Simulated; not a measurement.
# O8H2Cd2, a composed functional: a self-consistent calculation at fixed positions

Program: an electronic-structure code (development build), plane waves with its own PAW datasets. The cell is a known structure type with other elements put in, at an estimated volume. It was generated, and needn't be a real material.

## Input

Lengths are in Å, energies in eV and positions fractional. Keys for the starting density, mixing and convergence are left out.

```yaml
crystal:
  lattice:
    - [4.764674, 0.0, 0.0]
    - [0.0, 5.802846, 0.0]
    - [0.0, 0.0, 5.052097]
  atoms:
    - { symbol: O, position: [0.254, 0.3757, 0.3939] }
    - { symbol: O, position: [0.746, 0.3757, 0.1061] }
    - { symbol: O, position: [0.746, 0.6243, 0.6061] }
    - { symbol: O, position: [0.254, 0.6243, 0.8939] }
    - { symbol: H, position: [0.0, 0.1773, 0.25] }
    - { symbol: H, position: [0.0, 0.8227, 0.75] }
    - { symbol: O, position: [0.2176, 0.108, 0.9321] }
    - { symbol: O, position: [0.7824, 0.108, 0.5679] }
    - { symbol: O, position: [0.7824, 0.892, 0.0679] }
    - { symbol: O, position: [0.2176, 0.892, 0.4321] }
    - { symbol: Cd, position: [0.5, 0.6712, 0.25] }
    - { symbol: Cd, position: [0.5, 0.3288, 0.75] }
kpoints:
  mp_grid: { grid: [4, 3, 4], shift: [0.0, 0.5, 0.0] }
magnetization:
  spin_polarized: false
scf:
  occupations: { method: fermi_dirac }
  lower_state_search: "off"
hamiltonian:
  pseudopotentials: { kind: paw }
  xc: { exchange: rpbe, correlation: pbe }
basis:
  ecutwfc: 420
```

## Result

- Free energy: -21078.8738 eV per cell, -1756.5728 eV per atom (its zero depends on the PAW datasets)
- Energy extrapolated to zero smearing: -21078.5476 eV per cell
- Valence electrons: 90
- k-points at the start of the run: 20
- Spin: not polarised

Electrons near each atom are the smooth valence density's integral over a sphere (radii in Å: O 0.95, H 0.66, Cd 1.40). The spheres may overlap, only waves up to 11 Å⁻¹ are summed, and the values aren't ionic charges.

| Atom | Electrons |
|---|---|
| O 1 | 5.34 |
| O 2 | 5.34 |
| O 3 | 5.34 |
| O 4 | 5.34 |
| H 5 | 0.32 |
| H 6 | 0.32 |
| O 7 | 5.27 |
| O 8 | 5.27 |
| O 9 | 5.27 |
| O 10 | 5.27 |
| Cd 11 | 18.99 |
| Cd 12 | 18.99 |

Long-wave Fourier components of the smooth valence density, as its integral over the cell times exp(-iG·r), in electrons:

| h k l | d, Å | Re | Im |
|---|---|---|---|
| 0 1 0 | 5.803 | -14.5 | 0.00 |
| 1 0 0 | 4.765 | -28.0 | 0.00 |
| 0 1 1 | 3.810 | 22.2 | 0.00 |
| 0 1 -1 | 3.810 | -22.2 | 0.00 |
| 1 1 0 | 3.682 | 18.0 | 0.00 |
| 1 -1 0 | 3.682 | 18.0 | 0.00 |
| 1 1 1 | 2.976 | -23.0 | 0.00 |
| 1 1 -1 | 2.976 | 22.9 | 0.00 |
| 1 -1 1 | 2.976 | 23.0 | 0.00 |
| 1 -1 -1 | 2.976 | -22.9 | 0.00 |
| 0 2 0 | 2.901 | -11.1 | 0.00 |
| 0 0 2 | 2.526 | -10.7 | 0.00 |
| 0 2 1 | 2.516 | -4.74 | 0.00 |
| 0 2 -1 | 2.516 | 4.74 | 0.00 |

This state isn't known to be the ground state.
